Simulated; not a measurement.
# ClHg, PBE: a self-consistent calculation at fixed positions

Program: an electronic-structure code (development build), plane waves with its own PAW datasets. The system is an isolated atom, molecule or cluster in a periodic box.

## Input

Lengths are in Å, energies in eV and positions fractional. Keys for the starting density, mixing and convergence are left out.

```yaml
crystal:
  lattice:
    - [8.890677, 0.0, 0.0]
    - [0.0, 8.240318, 0.0]
    - [0.0, 0.0, 9.407987]
  atoms:
    - { symbol: Cl, position: [0.449033551, 0.475243402, 0.404512011], spin: 1.0 }
    - { symbol: Hg, position: [0.550966449, 0.524756598, 0.595487989], spin: 1.0 }
kpoints:
  mp_grid: { grid: [1, 1, 1], shift: [0.0, 0.0, 0.0] }
magnetization:
  spin_polarized: true
scf:
  occupations: { method: fermi_dirac }
hamiltonian:
  pseudopotentials: { kind: paw }
  xc: pbe
basis:
  ecutwfc: 420
total_charge: 1
```

## Result

- Free energy: -14885.8231 eV per cell, -7442.9116 eV per atom (its zero depends on the PAW datasets)
- Energy extrapolated to zero smearing: -14885.8230 eV per cell
- Valence electrons: 26
- k-points at the start of the run: 1
- Spin: collinear, with every site's spin moment under 0.01 μB

Electrons near each atom are the smooth valence density's integral over a sphere (radii in Å: Cl 1.28, Hg 1.40). The spheres may overlap, only waves up to 11 Å⁻¹ are summed, and the values aren't ionic charges.

| Atom | Electrons |
|---|---|
| Cl 1 | 6.31 |
| Hg 2 | 18.54 |

Long-wave Fourier components of the smooth valence density, as its integral over the cell times exp(-iG·r), in electrons:

| h k l | d, Å | Re | Im |
|---|---|---|---|
| 0 0 1 | 9.408 | -20.5 | 6.57 |
| 1 0 0 | 8.891 | -23.3 | 3.65 |
| 0 1 0 | 8.240 | -23.9 | 1.79 |
| 1 0 1 | 6.462 | 14.4 | -8.97 |
| 1 0 -1 | 6.462 | 22.3 | 3.11 |
| 0 1 1 | 6.199 | 17.0 | -7.69 |
| 0 1 -1 | 6.199 | 20.8 | 4.82 |
| 1 1 0 | 6.044 | 20.4 | -5.12 |
| 1 -1 0 | 6.044 | 22.5 | -1.83 |
| 1 1 1 | 5.085 | -10.7 | 9.55 |
| 1 1 -1 | 5.085 | -21.5 | -1.35 |
| 1 -1 1 | 5.085 | -15.9 | 7.52 |
| 1 -1 -1 | 5.085 | -19.7 | -4.58 |
| 0 0 2 | 4.704 | 8.02 | -9.96 |

This state isn't known to be the ground state.
